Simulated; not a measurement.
# Hf2Ge4, a composed functional: a self-consistent calculation at fixed positions

Program: an electronic-structure code (development build), plane waves with its own PAW datasets. The cell matches entry 2310673 of the Crystallography Open Database, at 0.982 times its volume per atom.

## Input

Lengths are in Å, energies in eV and positions fractional. Keys for the starting density, mixing and convergence are left out.

```yaml
crystal:
  lattice:
    - [1.89646094, 7.45780256, 0.0]
    - [1.89646094, -7.45780256, 0.0]
    - [0.0, 0.0, -3.75753161]
  atoms:
    - { symbol: Hf, position: [0.106, 0.894, 0.75] }
    - { symbol: Hf, position: [0.894, 0.106, 0.25] }
    - { symbol: Ge, position: [0.75, 0.25, 0.75] }
    - { symbol: Ge, position: [0.25, 0.75, 0.25] }
    - { symbol: Ge, position: [0.441, 0.559, 0.75] }
    - { symbol: Ge, position: [0.559, 0.441, 0.25] }
kpoints:
  mp_grid: { grid: [5, 5, 5], shift: [0.5, 0.5, 0.5] }
magnetization:
  spin_polarized: false
scf:
  occupations: { method: fermi_dirac }
  lower_state_search: "off"
hamiltonian:
  pseudopotentials: { kind: paw }
  xc: { exchange: r2scan, correlation: pbe }
basis:
  ecutwfc: 500
```

## Result

- Free energy: -48674.0513 eV per cell, -8112.3419 eV per atom (its zero depends on the PAW datasets)
- Energy extrapolated to zero smearing: -48674.0209 eV per cell
- Valence electrons: 108
- k-points at the start of the run: 27
- Spin: not polarised

Electrons near each atom are the smooth valence density's integral over a sphere (radii in Å: Hf 1.40, Ge 1.40). The spheres may overlap, only waves up to 11 Å⁻¹ are summed, and the values aren't ionic charges.

| Atom | Electrons |
|---|---|
| Hf 1 | 24.00 |
| Hf 2 | 24.00 |
| Ge 3 | 13.13 |
| Ge 4 | 13.13 |
| Ge 5 | 13.25 |
| Ge 6 | 13.25 |

Long-wave Fourier components of the smooth valence density, as its integral over the cell times exp(-iG·r), in electrons:

| h k l | d, Å | Re | Im |
|---|---|---|---|
| 1 -1 0 | 7.458 | 4.50 | 0.00 |
| 2 -2 0 | 3.729 | -11.5 | 0.00 |
| 0 1 0 | 3.676 | 10.7 | 0.00 |
| 1 0 0 | 3.676 | 10.7 | 0.00 |
| 1 -1 1 | 3.356 | 22.2 | 0.00 |
| 1 -1 -1 | 3.356 | -22.2 | 0.00 |
| 1 -2 0 | 3.016 | -23.1 | 0.00 |
| 2 -1 0 | 3.016 | -23.1 | 0.00 |
| 2 -2 1 | 2.647 | -3.45 | 0.00 |
| 2 -2 -1 | 2.647 | 3.45 | 0.00 |
| 0 1 1 | 2.628 | -8.05 | 0.00 |
| 0 1 -1 | 2.628 | 8.05 | 0.00 |
| 1 0 1 | 2.628 | 8.05 | 0.00 |
| 1 0 -1 | 2.628 | -8.05 | 0.00 |

This state isn't known to be the ground state.
